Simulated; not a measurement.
# Cs2N2O5, LDA: a self-consistent calculation at fixed positions

Program: an electronic-structure code (development build), plane waves with its own PAW datasets. The cell is a crystal's, with a point defect. It was generated, and needn't be a real material.

## Input

Lengths are in Å, energies in eV and positions fractional. Keys for the starting density, mixing and convergence are left out.

```yaml
crystal:
  lattice:
    - [5.888524, 0.00297, -0.004371]
    - [0.002617, 4.967928, 0.067267]
    - [-0.003728, 0.065109, 5.177148]
  atoms:
    - { symbol: Cs, position: [0.999946, 0.490139, 0.593297] }
    - { symbol: Cs, position: [0.525874, 0.029936, 0.387186] }
    - { symbol: "N", position: [0.017971, 0.97647, 0.989214] }
    - { symbol: "N", position: [0.503339, 0.497106, 0.02046] }
    - { symbol: O, position: [0.188278, 0.007918, 0.89504] }
    - { symbol: O, position: [0.68198, 0.529275, 0.101173] }
    - { symbol: O, position: [0.319329, 0.496297, 0.129623] }
    - { symbol: O, position: [0.003239, 0.038574, 0.229938] }
    - { symbol: O, position: [0.487159, 0.462063, 0.762922] }
kpoints:
  mp_grid: { grid: [3, 4, 4], shift: [0.0, 0.5, 0.5] }
magnetization:
  spin_polarized: false
scf:
  occupations: { method: gaussian, width: 0.016 }
  lower_state_search: "off"
hamiltonian:
  pseudopotentials: { kind: paw }
  xc: lda
basis:
  ecutwfc: 420
```

## Result

- Free energy: -14528.8959 eV per cell, -1614.3218 eV per atom (its zero depends on the PAW datasets)
- Energy extrapolated to zero smearing: -14528.8959 eV per cell
- Valence electrons: 58
- k-points at the start of the run: 24
- Spin: not polarised

Electrons near each atom are the smooth valence density's integral over a sphere (radii in Å: Cs 1.40, N 1.02, O 0.95). The spheres may overlap, only waves up to 11 Å⁻¹ are summed, and the values aren't ionic charges.

| Atom | Electrons |
|---|---|
| Cs 1 | 6.69 |
| Cs 2 | 6.71 |
| N 3 | 6.42 |
| N 4 | 7.03 |
| O 5 | 6.24 |
| O 6 | 6.21 |
| O 7 | 6.02 |
| O 8 | 5.88 |
| O 9 | 5.80 |

Long-wave Fourier components of the smooth valence density, as its integral over the cell times exp(-iG·r), in electrons:

| h k l | d, Å | Re | Im |
|---|---|---|---|
| 1 0 0 | 5.888 | -2.28 | -5.03 |
| 0 0 1 | 5.176 | 12.1 | -4.60 |
| 0 1 0 | 4.967 | -5.31 | -2.89 |
| 1 0 -1 | 3.890 | -4.58 | -3.97 |
| 1 0 1 | 3.885 | 1.52 | -3.96 |
| 1 1 0 | 3.799 | 13.0 | -3.17 |
| 1 -1 0 | 3.795 | 15.3 | -4.70 |
| 0 1 1 | 3.631 | -2.47 | -2.89 |
| 0 1 -1 | 3.538 | -2.73 | 5.69 |
| 1 -1 -1 | 3.091 | 12.0 | -2.77 |
| 1 1 1 | 3.091 | 16.2 | -5.41 |
| 1 1 -1 | 3.035 | 13.6 | -3.36 |
| 1 -1 1 | 3.030 | 21.4 | -5.81 |
| 2 0 0 | 2.944 | 11.1 | -3.87 |

This state isn't known to be the ground state.
